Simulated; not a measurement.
# La4H8, PBE: a self-consistent calculation at fixed positions

Program: an electronic-structure code (development build), plane waves with its own PAW datasets. The cell is a known structure type with other elements put in, then strained and with its atoms displaced. It was generated, and needn't be a real material.

## Input

Lengths are in Å, energies in eV and positions fractional. Keys for the starting density, mixing and convergence are left out.

```yaml
crystal:
  lattice:
    - [6.034973, 0.013939, 0.068999]
    - [0.008481, 3.633297, -0.019185]
    - [0.079583, -0.036368, 7.138163]
  atoms:
    - { symbol: La, position: [0.271942, 0.259376, 0.379133] }
    - { symbol: La, position: [0.21416, 0.742393, 0.86923] }
    - { symbol: La, position: [0.716476, 0.307473, 0.134642] }
    - { symbol: La, position: [0.771129, 0.760138, 0.636029] }
    - { symbol: H, position: [0.040013, 0.230445, 0.670216] }
    - { symbol: H, position: [0.479018, 0.731412, 0.232264] }
    - { symbol: H, position: [0.500923, 0.220822, 0.798379] }
    - { symbol: H, position: [0.029352, 0.760091, 0.355677] }
    - { symbol: H, position: [0.109367, 0.194324, 0.065114] }
    - { symbol: H, position: [0.303916, 0.763736, 0.586411] }
    - { symbol: H, position: [0.60315, 0.306604, 0.451165] }
    - { symbol: H, position: [0.876787, 0.787845, 0.94162] }
kpoints:
  mp_grid: { grid: [3, 5, 3], shift: [0.0, 0.5, 0.5] }
magnetization:
  spin_polarized: false
scf:
  occupations: { method: fermi_dirac }
  lower_state_search: "off"
hamiltonian:
  pseudopotentials: { kind: paw }
  xc: pbe
basis:
  ecutwfc: 420
```

## Result

- Free energy: -25131.8848 eV per cell, -2094.3237 eV per atom (its zero depends on the PAW datasets)
- Energy extrapolated to zero smearing: -25131.7962 eV per cell
- Valence electrons: 52
- k-points at the start of the run: 23
- Spin: not polarised

Electrons near each atom are the smooth valence density's integral over a sphere (radii in Å: La 1.40, H 0.66). The spheres may overlap, only waves up to 11 Å⁻¹ are summed, and the values aren't ionic charges.

| Atom | Electrons |
|---|---|
| La 1 | 8.36 |
| La 2 | 8.38 |
| La 3 | 8.30 |
| La 4 | 8.29 |
| H 5 | 0.66 |
| H 6 | 0.67 |
| H 7 | 0.62 |
| H 8 | 0.65 |
| H 9 | 0.67 |
| H 10 | 0.70 |
| H 11 | 0.71 |
| H 12 | 0.71 |

Long-wave Fourier components of the smooth valence density, as its integral over the cell times exp(-iG·r), in electrons:

| h k l | d, Å | Re | Im |
|---|---|---|---|
| 0 0 1 | 7.136 | -0.95 | 0.67 |
| 1 0 0 | 6.034 | 0.38 | -0.77 |
| 1 0 1 | 4.660 | 1.22 | 4.61 |
| 1 0 -1 | 4.557 | 0.83 | -2.83 |
| 0 1 0 | 3.633 | -1.64 | 0.45 |
| 0 0 2 | 3.568 | -1.21 | 0.26 |
| 0 1 -1 | 3.252 | 11.0 | -1.39 |
| 0 1 1 | 3.224 | -12.0 | 2.24 |
| 1 1 0 | 3.119 | 0.87 | 2.21 |
| 1 -1 0 | 3.106 | 1.11 | -4.26 |
| 1 0 2 | 3.102 | 15.8 | -0.30 |
| 1 0 -2 | 3.041 | -13.5 | -0.99 |
| 2 0 0 | 3.017 | -12.4 | -1.93 |
| 1 -1 1 | 2.869 | -8.56 | -1.20 |

This state isn't known to be the ground state.
